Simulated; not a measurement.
# Ca2O4H4, a composed functional: a self-consistent calculation at fixed positions

Program: an electronic-structure code (development build), plane waves with its own PAW datasets. The cell is a known structure type with other elements put in, at an estimated volume, with no exact symmetry. It was generated, and needn't be a real material.

## Input

Lengths are in Å, energies in eV and positions fractional. Keys for the starting density, mixing and convergence are left out.

```yaml
crystal:
  lattice:
    - [0.04472224, 6.4025317, -0.0465713]
    - [-3.65535676, -0.02582586, 0.00425084]
    - [-0.00580804, -0.03673531, 4.97208367]
  atoms:
    - { symbol: Ca, position: [0.99695, 0.998679, 0.004482] }
    - { symbol: Ca, position: [0.500164, 0.502589, 0.998093] }
    - { symbol: O, position: [0.332239, 0.005103, 0.747067] }
    - { symbol: O, position: [0.836386, 0.499844, 0.748658] }
    - { symbol: O, position: [0.167342, 0.497565, 0.257382] }
    - { symbol: O, position: [0.668706, 0.00427, 0.255236] }
    - { symbol: H, position: [0.335738, 0.998162, 0.55146] }
    - { symbol: H, position: [0.829779, 0.497402, 0.549863] }
    - { symbol: H, position: [0.167015, 0.499617, 0.449163] }
    - { symbol: H, position: [0.66569, 0.994749, 0.446866] }
kpoints:
  mp_grid: { grid: [3, 5, 4], shift: [0.0, 0.0, 0.5] }
magnetization:
  spin_polarized: false
scf:
  occupations: { method: fermi_dirac }
  lower_state_search: "off"
hamiltonian:
  pseudopotentials: { kind: paw }
  xc: { exchange: { pbe: 0.56, rpw86: 0.44 }, correlation: pbe }
basis:
  ecutwfc: 420
```

## Result

- Free energy: -6002.8898 eV per cell, -600.2890 eV per atom (its zero depends on the PAW datasets)
- Energy extrapolated to zero smearing: -6002.8898 eV per cell
- Valence electrons: 48
- k-points at the start of the run: 30
- Spin: not polarised

Electrons near each atom are the smooth valence density's integral over a sphere (radii in Å: Ca 1.40, O 0.95, H 0.66). The spheres may overlap, only waves up to 11 Å⁻¹ are summed, and the values aren't ionic charges.

| Atom | Electrons |
|---|---|
| Ca 1 | 8.44 |
| Ca 2 | 8.43 |
| O 3 | 5.81 |
| O 4 | 5.80 |
| O 5 | 5.83 |
| O 6 | 5.84 |
| H 7 | 1.04 |
| H 8 | 1.00 |
| H 9 | 1.09 |
| H 10 | 1.09 |

Long-wave Fourier components of the smooth valence density, as its integral over the cell times exp(-iG·r), in electrons:

| h k l | d, Å | Re | Im |
|---|---|---|---|
| 1 0 0 | 6.402 | 0.15 | 0.12 |
| 0 0 1 | 4.972 | 11.9 | -0.13 |
| 1 0 -1 | 3.955 | -0.10 | 0.44 |
| 1 0 1 | 3.899 | 0.10 | 0.04 |
| 0 1 0 | 3.655 | 0.00 | -0.21 |
| 2 0 0 | 3.201 | 1.23 | 0.34 |
| 1 -1 0 | 3.193 | 1.37 | 0.15 |
| 1 1 0 | 3.155 | 1.18 | 0.22 |
| 0 1 1 | 2.948 | -0.02 | -0.08 |
| 0 1 -1 | 2.942 | 0.05 | 0.37 |
| 2 0 -1 | 2.709 | 26.7 | 0.24 |
| 1 -1 -1 | 2.698 | -3.87 | -0.03 |
| 1 -1 1 | 2.676 | 26.5 | -0.10 |
| 2 0 1 | 2.674 | -3.75 | 0.51 |

This state isn't known to be the ground state.
